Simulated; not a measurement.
# BSc2Si2, a composed functional: a self-consistent calculation at fixed positions

Program: an electronic-structure code (development build), plane waves with its own PAW datasets. The cell is a known structure type with other elements put in, then strained and with its atoms displaced. It was generated, and needn't be a real material.

## Input

Lengths are in Å, energies in eV and positions fractional. Keys for the starting density, mixing and convergence are left out.

```yaml
crystal:
  lattice:
    - [-0.011646, 3.695316, -0.017291]
    - [3.682624, -0.011646, -0.021268]
    - [1.869617, 1.869582, -5.87397]
  atoms:
    - { symbol: B, position: [0.984635, 0.016092, 0.001733] }
    - { symbol: Sc, position: [0.344726, 0.369283, 0.303775] }
    - { symbol: Sc, position: [0.671152, 0.66521, 0.697884] }
    - { symbol: Si, position: [0.164024, 0.152938, 0.707897] }
    - { symbol: Si, position: [0.866032, 0.854745, 0.260942] }
kpoints:
  mp_grid: { grid: [3, 3, 2], shift: [0, 0, 0] }
magnetization:
  spin_polarized: false
scf:
  occupations: { method: fermi_dirac }
hamiltonian:
  pseudopotentials: { kind: paw }
  xc:
    exchange: hjs_pbesol
    correlation: pbesol
    exx: { coeff: 0.183, omega: 0.231 }
basis:
  ecutwfc: 420
```

## Result

The hybrid ran on the mesh above. Its free energy and density were then corrected to a 5×5×3 mesh, by adding the change that a PBEsol run showed between the two meshes.

- Free energy: -5634.2324 eV per cell, -1126.8465 eV per atom (its zero depends on the PAW datasets)
- Valence electrons: 33
- k-points at the start of the run: 10
- Spin: not polarised

Electrons near each atom are the smooth valence density's integral over a sphere (radii in Å: B 1.15, Sc 1.40, Si 1.40). The spheres may overlap, only waves up to 11 Å⁻¹ are summed, and the values aren't ionic charges.

| Atom | Electrons |
|---|---|
| B 1 | 3.44 |
| Sc 2 | 9.79 |
| Sc 3 | 9.70 |
| Si 4 | 4.16 |
| Si 5 | 4.39 |

Long-wave Fourier components of the smooth valence density, as its integral over the cell times exp(-iG·r), in electrons:

| h k l | d, Å | Re | Im |
|---|---|---|---|
| 0 0 1 | 5.854 | -4.62 | -0.10 |
| 1 0 1 | 3.533 | -4.87 | 0.68 |
| 0 1 1 | 3.525 | -3.73 | 0.90 |
| 1 0 0 | 3.514 | -3.50 | 0.35 |
| 0 1 0 | 3.501 | -4.60 | 0.69 |
| 0 0 2 | 2.927 | -10.2 | -0.41 |
| 1 0 2 | 2.696 | 10.7 | -0.75 |
| 0 1 2 | 2.694 | 11.0 | -1.75 |
| 1 0 -1 | 2.671 | 11.0 | -0.06 |
| 0 1 -1 | 2.663 | 10.6 | -1.01 |
| 1 -1 0 | 2.617 | 13.5 | 0.75 |
| 1 1 1 | 2.600 | 13.3 | -1.81 |
| 1 -1 -1 | 2.390 | -3.41 | -0.02 |
| 1 1 2 | 2.389 | -1.86 | 0.39 |

This state isn't known to be the ground state.
